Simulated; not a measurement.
# Ta2S4, a composed functional: a self-consistent calculation at fixed positions

Program: an electronic-structure code (development build), plane waves with its own PAW datasets. The cell is a known structure type with other elements put in, at an estimated volume, with no exact symmetry. It was generated, and needn't be a real material.

## Input

Lengths are in Å, energies in eV and positions fractional. Keys for the starting density, mixing and convergence are left out.

```yaml
crystal:
  lattice:
    - [3.16836328, 0.05127088, 0.10576543]
    - [-1.53977877, 2.7633466, -0.06534304]
    - [0.38607358, -0.05252025, 12.71789699]
  atoms:
    - { symbol: Ta, position: [0.010515, 0.997914, 0.250142] }
    - { symbol: Ta, position: [0.980283, 0.003589, 0.749536] }
    - { symbol: S, position: [0.332951, 0.666047, 0.116303] }
    - { symbol: S, position: [0.653304, 0.324637, 0.623184] }
    - { symbol: S, position: [0.334825, 0.670164, 0.381382] }
    - { symbol: S, position: [0.660564, 0.342456, 0.878229] }
kpoints:
  mp_grid: { grid: [6, 6, 2], shift: [0.5, 0.5, 0.5] }
magnetization:
  spin_polarized: false
scf:
  occupations: { method: fermi_dirac }
  lower_state_search: "off"
hamiltonian:
  pseudopotentials: { kind: paw }
  xc: { exchange: r2scan, correlation: pbesol }
basis:
  ecutwfc: 500
```

## Result

- Free energy: -23554.0642 eV per cell, -3925.6774 eV per atom (its zero depends on the PAW datasets)
- Energy extrapolated to zero smearing: -23553.9988 eV per cell
- Valence electrons: 50
- k-points at the start of the run: 36
- Spin: not polarised

Electrons near each atom are the smooth valence density's integral over a sphere (radii in Å: Ta 1.40, S 1.32). The spheres may overlap, only waves up to 11 Å⁻¹ are summed, and the values aren't ionic charges.

| Atom | Electrons |
|---|---|
| Ta 1 | 11.32 |
| Ta 2 | 11.44 |
| S 3 | 5.48 |
| S 4 | 5.57 |
| S 5 | 5.50 |
| S 6 | 5.55 |

Long-wave Fourier components of the smooth valence density, as its integral over the cell times exp(-iG·r), in electrons:

| h k l | d, Å | Re | Im |
|---|---|---|---|
| 0 0 1 | 12.697 | 0.04 | 0.26 |
| 0 0 2 | 6.349 | -20.4 | -0.03 |
| 0 0 3 | 4.232 | 0.31 | -0.50 |
| 0 0 4 | 3.174 | 2.46 | -0.01 |
| 1 0 0 | 2.790 | 7.05 | 0.22 |
| 0 1 0 | 2.788 | 7.40 | -0.05 |
| 1 0 1 | 2.755 | -6.40 | -0.21 |
| 0 1 -1 | 2.729 | -5.77 | 0.14 |
| 0 1 1 | 2.717 | 5.27 | 0.01 |
| 1 -1 0 | 2.713 | 7.32 | 0.23 |
| 1 0 -1 | 2.696 | 6.22 | 0.24 |
| 1 -1 1 | 2.686 | 3.97 | 0.06 |
| 1 -1 -1 | 2.622 | -3.61 | -0.12 |
| 1 0 2 | 2.604 | -11.1 | -0.50 |

This state isn't known to be the ground state.
